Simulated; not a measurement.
# CPr, HSE06: a self-consistent calculation at fixed positions

Program: an electronic-structure code (development build), plane waves with its own PAW datasets. The cell is a known structure type with other elements put in, at an estimated volume. It was generated, and needn't be a real material.

## Input

Lengths are in Å, energies in eV and positions fractional. Keys for the starting density, mixing and convergence are left out.

```yaml
crystal:
  lattice:
    - [0.0, 2.737258, 2.737258]
    - [2.737258, 0.0, 2.737258]
    - [2.737258, 2.737258, 0.0]
  atoms:
    - { symbol: C, position: [0.5, 0.5, 0.5] }
    - { symbol: Pr, position: [0.0, 0.0, 0.0] }
kpoints:
  mp_grid: { grid: [3, 3, 3], shift: [0, 0, 0] }
magnetization:
  spin_polarized: false
scf:
  occupations: { method: fermi_dirac, width: 0.0425 }
hamiltonian:
  pseudopotentials: { kind: paw }
  xc: hse06
basis:
  ecutwfc: 420
```

## Result

The hybrid ran on the mesh above. Its free energy and density were then corrected to a 6×6×6 mesh, by adding the change that a PBE run showed between the two meshes.

- Free energy: -7186.3524 eV per cell, -3593.1762 eV per atom (its zero depends on the PAW datasets)
- Valence electrons: 17
- Spin: not polarised

Electrons near each atom are the smooth valence density's integral over a sphere (radii in Å: C 1.06, Pr 1.40). The spheres may overlap, only waves up to 11 Å⁻¹ are summed, and the values aren't ionic charges.

| Atom | Electrons |
|---|---|
| C 1 | 3.44 |
| Pr 2 | 10.30 |

Long-wave Fourier components of the smooth valence density, as its integral over the cell times exp(-iG·r), in electrons:

| h k l | d, Å | Re | Im |
|---|---|---|---|
| 1 1 1 | 3.161 | 3.39 | 0.00 |
| 0 0 1 | 3.161 | 3.39 | 0.00 |
| 0 1 0 | 3.161 | 3.39 | 0.00 |
| 1 0 0 | 3.161 | 3.39 | 0.00 |
| 0 1 1 | 2.737 | 6.97 | 0.00 |
| 1 0 1 | 2.737 | 6.95 | 0.00 |
| 1 1 0 | 2.737 | 6.95 | 0.00 |
| 0 1 -1 | 1.935 | 3.03 | 0.00 |
| 1 0 -1 | 1.935 | 3.10 | 0.00 |
| 1 1 2 | 1.935 | 3.10 | 0.00 |
| 1 2 1 | 1.935 | 3.10 | 0.00 |
| 1 -1 0 | 1.935 | 3.10 | 0.00 |
| 2 1 1 | 1.935 | 3.07 | 0.00 |
| 0 1 2 | 1.651 | 0.56 | 0.00 |

A later search on this cell and these settings reached a lower state, so the state above isn't the ground state.
